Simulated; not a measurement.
# LaBi2O4I, a composed functional: a self-consistent calculation at fixed positions

Program: an electronic-structure code (development build), plane waves with its own PAW datasets. The cell matches entry 1526533 of the Crystallography Open Database, at 1.027 times its volume per atom.

## Input

Lengths are in Å, energies in eV and positions fractional. Keys for the starting density, mixing and convergence are left out.

```yaml
crystal:
  lattice:
    - [4.036482, 0.0, 0.0]
    - [0.0, 4.036482, 0.0]
    - [0.0, 0.0, 9.741632]
  atoms:
    - { symbol: La, position: [0.0, 0.0, 0.0] }
    - { symbol: Bi, position: [0.5, 0.5, 0.7344] }
    - { symbol: Bi, position: [0.5, 0.5, 0.2656] }
    - { symbol: O, position: [0.5, 0.0, 0.847] }
    - { symbol: O, position: [0.0, 0.5, 0.847] }
    - { symbol: O, position: [0.5, 0.0, 0.153] }
    - { symbol: O, position: [0.0, 0.5, 0.153] }
    - { symbol: I, position: [0.0, 0.0, 0.5] }
kpoints:
  mp_grid: { grid: [5, 5, 2], shift: [0.0, 0.0, 0.0] }
magnetization:
  spin_polarized: false
scf:
  occupations: { method: fermi_dirac }
  lower_state_search: "off"
hamiltonian:
  pseudopotentials: { kind: paw }
  xc: { exchange: { rpbe: 0.11, b88: 0.89 }, correlation: lyp }
basis:
  ecutwfc: 420
```

## Result

- Free energy: -40923.9208 eV per cell, -5115.4901 eV per atom (its zero depends on the PAW datasets)
- Energy extrapolated to zero smearing: -40923.9207 eV per cell
- Valence electrons: 82
- k-points at the start of the run: 12
- Spin: not polarised

Electrons near each atom are the smooth valence density's integral over a sphere (radii in Å: La 1.40, Bi 1.40, O 0.95, I 1.40). The spheres may overlap, only waves up to 11 Å⁻¹ are summed, and the values aren't ionic charges.

| Atom | Electrons |
|---|---|
| La 1 | 8.23 |
| Bi 2 | 12.63 |
| Bi 3 | 12.63 |
| O 4 | 5.67 |
| O 5 | 5.67 |
| O 6 | 5.67 |
| O 7 | 5.67 |
| I 8 | 15.15 |

Long-wave Fourier components of the smooth valence density, as its integral over the cell times exp(-iG·r), in electrons:

| h k l | d, Å | Re | Im |
|---|---|---|---|
| 0 0 1 | 9.742 | 4.47 | 0.00 |
| 0 0 2 | 4.871 | -8.74 | 0.00 |
| 0 1 0 | 4.037 | -1.35 | 0.00 |
| 1 0 0 | 4.037 | -1.35 | 0.00 |
| 0 1 1 | 3.729 | -4.41 | 0.00 |
| 0 1 -1 | 3.729 | -4.41 | 0.00 |
| 1 0 1 | 3.729 | -4.41 | 0.00 |
| 1 0 -1 | 3.729 | -4.41 | 0.00 |
| 0 0 3 | 3.247 | -19.7 | 0.00 |
| 0 1 2 | 3.108 | 30.7 | 0.00 |
| 0 1 -2 | 3.108 | 30.7 | 0.00 |
| 1 0 2 | 3.108 | 30.7 | 0.00 |
| 1 0 -2 | 3.108 | 30.7 | 0.00 |
| 1 1 0 | 2.854 | 10.6 | 0.00 |

This state isn't known to be the ground state.
